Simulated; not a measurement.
# Yb2Co4, BLYP: a self-consistent calculation at fixed positions

Program: an electronic-structure code (development build), plane waves with its own PAW datasets. The cell is a known structure type with other elements put in, at an estimated volume. It was generated, and needn't be a real material.

## Input

Lengths are in Å, energies in eV and positions fractional. Keys for the starting density, mixing and convergence are left out.

```yaml
crystal:
  lattice:
    - [-2.08038634, 3.33583924, 3.468834]
    - [4.16077367, 0.0, 0.0]
    - [2.08038634, 3.33583924, -3.468834]
  atoms:
    - { symbol: Yb, position: [0.782, 0.532, 0.718] }
    - { symbol: Yb, position: [0.218, 0.468, 0.282] }
    - { symbol: Co, position: [0.22, 0.166, 0.888] }
    - { symbol: Co, position: [0.612, 0.166, 0.28] }
    - { symbol: Co, position: [0.78, 0.834, 0.112] }
    - { symbol: Co, position: [0.388, 0.834, 0.72] }
kpoints:
  mp_grid: { grid: [4, 5, 4], shift: [0.5, 0.0, 0.5] }
magnetization:
  spin_polarized: false
scf:
  occupations: { method: fermi_dirac }
  lower_state_search: "off"
hamiltonian:
  pseudopotentials: { kind: paw }
  xc: blyp
basis:
  ecutwfc: 420
```

## Result

- Free energy: -48173.5064 eV per cell, -8028.9177 eV per atom (its zero depends on the PAW datasets)
- Energy extrapolated to zero smearing: -48173.1969 eV per cell
- Valence electrons: 116
- k-points at the start of the run: 26
- Spin: not polarised

Electrons near each atom are the smooth valence density's integral over a sphere (radii in Å: Yb 1.40, Co 1.39). The spheres may overlap, only waves up to 11 Å⁻¹ are summed, and the values aren't ionic charges.

| Atom | Electrons |
|---|---|
| Yb 1 | 22.19 |
| Yb 2 | 22.19 |
| Co 3 | 16.73 |
| Co 4 | 16.73 |
| Co 5 | 16.73 |
| Co 6 | 16.73 |

Long-wave Fourier components of the smooth valence density, as the integral over the cell of the density times exp(-iG·r), in electrons:

| h k l | d, Å | Re | Im |
|---|---|---|---|
| 0 0 1 | 4.809 | 9.19 | 0.00 |
| 1 0 0 | 4.809 | -9.19 | 0.00 |
| 0 1 0 | 3.568 | -7.79 | 0.00 |
| 1 -1 -1 | 3.568 | -7.79 | 0.00 |
| 1 0 -1 | 3.469 | 6.11 | 0.00 |
| 1 0 1 | 3.336 | 6.57 | 0.00 |
| 0 1 -1 | 2.474 | 24.3 | 0.00 |
| 1 1 0 | 2.474 | -24.3 | 0.00 |
| 1 -1 -2 | 2.474 | 24.3 | 0.00 |
| 2 -1 -1 | 2.474 | -24.3 | 0.00 |
| 0 1 2 | 2.437 | 45.3 | 0.00 |
| 1 1 1 | 2.437 | 45.3 | 0.00 |
| 1 -1 1 | 2.437 | 45.3 | 0.00 |
| 2 -1 0 | 2.437 | 45.3 | 0.00 |

This state isn't known to be the ground state. Spin polarisation was switched off, and a magnetic state may lie much lower.
